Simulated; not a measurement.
# GeTe, r2SCAN0: a self-consistent calculation at fixed positions

Program: an electronic-structure code (development build), plane waves with its own PAW datasets. The cell matches entry 1537615 of the Crystallography Open Database, at 0.996 times its volume per atom.

## Input

Lengths are in Å, energies in eV and positions fractional. Keys for the starting density, mixing and convergence are left out.

```yaml
crystal:
  lattice:
    - [0.0, 2.989288, 2.989288]
    - [2.989288, 0.0, 2.989288]
    - [2.989288, 2.989288, 0.0]
  atoms:
    - { symbol: Ge, position: [0.0, 0.0, 0.0] }
    - { symbol: Te, position: [0.5, 0.5, 0.5] }
kpoints:
  mp_grid: { grid: [3, 3, 3], shift: [0, 0, 0] }
magnetization:
  spin_polarized: false
scf:
  occupations: { method: fermi_dirac, width: 0.0325 }
hamiltonian:
  pseudopotentials: { kind: paw }
  xc: r2scan0
basis:
  ecutwfc: 500
```

## Result

The hybrid ran on the mesh above. Its free energy and density were then corrected to a 5×5×5 mesh, by adding the change that an r2SCAN run showed between the two meshes.

- Free energy: -11296.6509 eV per cell, -5648.3254 eV per atom (its zero depends on the PAW datasets)
- Valence electrons: 30
- k-points at the start of the run: 4
- Spin: not polarised

Electrons near each atom are the smooth valence density's integral over a sphere (radii in Å: Ge 1.40, Te 1.40). The spheres may overlap, only waves up to 11 Å⁻¹ are summed, and the values aren't ionic charges.

| Atom | Electrons |
|---|---|
| Ge 1 | 12.59 |
| Te 2 | 14.09 |

Long-wave Fourier components of the smooth valence density, as its integral over the cell times exp(-iG·r), in electrons:

| h k l | d, Å | Re | Im |
|---|---|---|---|
| 0 1 0 | 3.452 | -0.21 | 0.00 |
| 1 0 0 | 3.452 | -0.21 | 0.00 |
| 0 0 1 | 3.452 | -0.21 | 0.00 |
| 1 1 1 | 3.452 | -0.21 | 0.00 |
| 0 1 1 | 2.989 | 18.9 | 0.00 |
| 1 0 1 | 2.989 | 18.9 | 0.00 |
| 1 1 0 | 2.989 | 18.9 | 0.00 |
| 1 -1 0 | 2.114 | 14.0 | 0.00 |
| 0 1 -1 | 2.114 | 14.0 | 0.00 |
| 1 0 -1 | 2.114 | 14.0 | 0.00 |
| 1 2 1 | 2.114 | 14.0 | 0.00 |
| 2 1 1 | 2.114 | 14.0 | 0.00 |
| 1 1 2 | 2.114 | 14.0 | 0.00 |
| 1 -1 1 | 1.803 | 1.58 | 0.00 |

This state isn't known to be the ground state.
